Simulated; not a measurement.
# Na2Cr2Se4, r2SCAN: a self-consistent calculation at fixed positions

Program: an electronic-structure code (development build), plane waves with its own PAW datasets. The cell matches entry 9012111 of the Crystallography Open Database, at 1.033 times its volume per atom.

## Input

Lengths are in Å, energies in eV and positions fractional. Keys for the starting density, mixing and convergence are left out.

```yaml
crystal:
  lattice:
    - [0.0, 6.534966, 0.0]
    - [-1.886486, 1.089161, 6.872757]
    - [1.886486, 1.089161, 6.872757]
  atoms:
    - { symbol: Na, position: [0.25, 0.25, 0.25] }
    - { symbol: Na, position: [0.75, 0.75, 0.75] }
    - { symbol: Cr, position: [0.0, 0.0, 0.0] }
    - { symbol: Cr, position: [0.5, 0.5, 0.5] }
    - { symbol: Se, position: [0.3672, 0.8984, 0.8984] }
    - { symbol: Se, position: [0.8672, 0.3984, 0.3984] }
    - { symbol: Se, position: [0.1328, 0.6016, 0.6016] }
    - { symbol: Se, position: [0.6328, 0.1016, 0.1016] }
kpoints:
  mp_grid: { grid: [3, 5, 5], shift: [0.5, 0.5, 0.5] }
magnetization:
  spin_polarized: true
  magnetic_field: -253.77
scf:
  occupations: { method: fermi_dirac }
hamiltonian:
  pseudopotentials: { kind: paw }
  xc: r2scan
basis:
  ecutwfc: 500
```

## Result

- Free energy: -31664.0615 eV per cell, -3958.0077 eV per atom (its zero depends on the PAW datasets)
- Energy extrapolated to zero smearing: -31664.0609 eV per cell
- Valence electrons: 110
- k-points at the start of the run: 24
- Spin: collinear
- Total spin moment of the cell: about -6.0 μB

Electrons near each atom are the smooth valence density's integral over a sphere (radii in Å: Na 1.40, Cr 1.40, Se 1.40). The spheres may overlap, only waves up to 11 Å⁻¹ are summed, and the values aren't ionic charges. The spin moments are the program's own, from other spheres that don't overlap.

| Atom | Electrons | Spin moment, μB |
|---|---|---|
| Na 1 | 8.25 | 0.01 |
| Na 2 | 8.25 | 0.01 |
| Cr 3 | 13.10 | -3.00 |
| Cr 4 | 13.10 | -3.00 |
| Se 5 | 15.19 | 0.10 |
| Se 6 | 15.19 | 0.10 |
| Se 7 | 15.19 | 0.10 |
| Se 8 | 15.19 | 0.10 |

Long-wave Fourier components of the smooth valence density, as its integral over the cell times exp(-iG·r), in electrons:

| h k l | d, Å | Re | Im |
|---|---|---|---|
| 0 1 1 | 6.873 | 26.1 | 0.00 |
| 0 2 2 | 3.436 | -5.40 | 0.00 |
| 1 0 1 | 3.227 | 1.37 | 0.00 |
| 1 1 0 | 3.227 | 1.37 | 0.00 |
| 2 0 0 | 3.227 | 1.37 | 0.00 |
| 1 0 -1 | 3.115 | -11.4 | 0.00 |
| 1 -1 0 | 3.115 | -11.4 | 0.00 |
| 2 1 1 | 3.115 | -11.4 | 0.00 |
| 1 1 2 | 2.760 | 68.6 | 0.00 |
| 1 2 1 | 2.760 | 68.6 | 0.00 |
| 2 -1 -1 | 2.760 | 68.6 | 0.00 |
| 1 -2 -1 | 2.561 | -14.0 | 0.00 |
| 1 -1 -2 | 2.561 | -14.0 | 0.00 |
| 2 2 2 | 2.561 | -14.0 | 0.00 |

This state isn't known to be the ground state.
